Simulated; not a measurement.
# H12B4, a composed functional: a self-consistent calculation at fixed positions

Program: an electronic-structure code (development build), plane waves with its own PAW datasets. The cell is strained, with displaced atoms. It was generated, and needn't be a real material.

## Input

Lengths are in Å, energies in eV and positions fractional. Keys for the starting density, mixing and convergence are left out.

```yaml
crystal:
  lattice:
    - [4.382464, 0.002742, 3.6e-05]
    - [0.004048, 6.469365, -0.002328]
    - [-1.523444, -0.002939, 5.515067]
  atoms:
    - { symbol: H, position: [0.191532, 0.504012, 0.805028] }
    - { symbol: H, position: [0.296526, 0.017353, 0.700901] }
    - { symbol: H, position: [0.78168, 0.483077, 0.189926] }
    - { symbol: H, position: [0.721502, 0.992285, 0.310935] }
    - { symbol: H, position: [0.123299, 0.37043, 0.483198] }
    - { symbol: H, position: [0.392655, 0.867128, 0.000974] }
    - { symbol: H, position: [0.876681, 0.615048, 0.514546] }
    - { symbol: H, position: [0.608598, 0.121636, 0.994227] }
    - { symbol: H, position: [0.794303, 0.362645, 0.688734] }
    - { symbol: H, position: [0.697282, 0.850498, 0.83028] }
    - { symbol: H, position: [0.224327, 0.640708, 0.338125] }
    - { symbol: H, position: [0.27426, 0.14406, 0.150318] }
    - { symbol: B, position: [0.994774, 0.46569, 0.645138] }
    - { symbol: B, position: [0.504828, 0.950393, 0.849588] }
    - { symbol: B, position: [0.011683, 0.536831, 0.352579] }
    - { symbol: B, position: [0.511276, 0.047858, 0.150168] }
kpoints:
  mp_grid: { grid: [4, 3, 3], shift: [0.0, 0.5, 0.0] }
magnetization:
  spin_polarized: false
scf:
  occupations: { method: gaussian, width: 0.0581 }
  lower_state_search: "off"
hamiltonian:
  pseudopotentials: { kind: paw }
  xc:
    exchange: { pbe: { weight: 1.0, kappa: 0.927, mu: 0.1277 } }
    correlation: pbesol
basis:
  ecutwfc: 420
```

## Result

- Free energy: -799.1114 eV per cell, -49.9445 eV per atom (its zero depends on the PAW datasets)
- Energy extrapolated to zero smearing: -799.1114 eV per cell
- Valence electrons: 24
- k-points at the start of the run: 19
- Spin: not polarised

Electrons near each atom are the smooth valence density's integral over a sphere (radii in Å: H 0.66, B 1.15). The spheres may overlap, only waves up to 11 Å⁻¹ are summed, and the values aren't ionic charges.

| Atom | Electrons |
|---|---|
| H 1 | 0.86 |
| H 2 | 0.81 |
| H 3 | 0.75 |
| H 4 | 0.80 |
| H 5 | 0.76 |
| H 6 | 0.78 |
| H 7 | 0.81 |
| H 8 | 0.83 |
| H 9 | 0.79 |
| H 10 | 0.87 |
| H 11 | 0.80 |
| H 12 | 0.77 |
| B 13 | 3.69 |
| B 14 | 3.67 |
| B 15 | 3.50 |
| B 16 | 3.50 |

Long-wave Fourier components of the smooth valence density, as its integral over the cell times exp(-iG·r), in electrons:

| h k l | d, Å | Re | Im |
|---|---|---|---|
| 0 1 0 | 6.469 | -0.21 | -0.05 |
| 0 0 1 | 5.515 | 0.10 | 0.20 |
| 1 0 0 | 4.224 | -0.07 | 0.12 |
| 0 1 -1 | 4.199 | 6.96 | -0.03 |
| 0 1 1 | 4.196 | 6.32 | -0.08 |
| 1 0 -1 | 3.891 | -6.72 | 0.19 |
| 1 1 0 | 3.539 | -9.41 | -0.05 |
| 1 -1 0 | 3.535 | -9.35 | 0.40 |
| 1 1 -1 | 3.336 | -2.03 | 0.32 |
| 1 -1 -1 | 3.332 | 1.34 | 0.17 |
| 0 2 0 | 3.235 | 7.82 | 0.04 |
| 1 0 1 | 2.991 | -5.05 | 0.07 |
| 0 2 -1 | 2.791 | 3.55 | 0.05 |
| 0 2 1 | 2.789 | -4.20 | 0.15 |

This state isn't known to be the ground state.
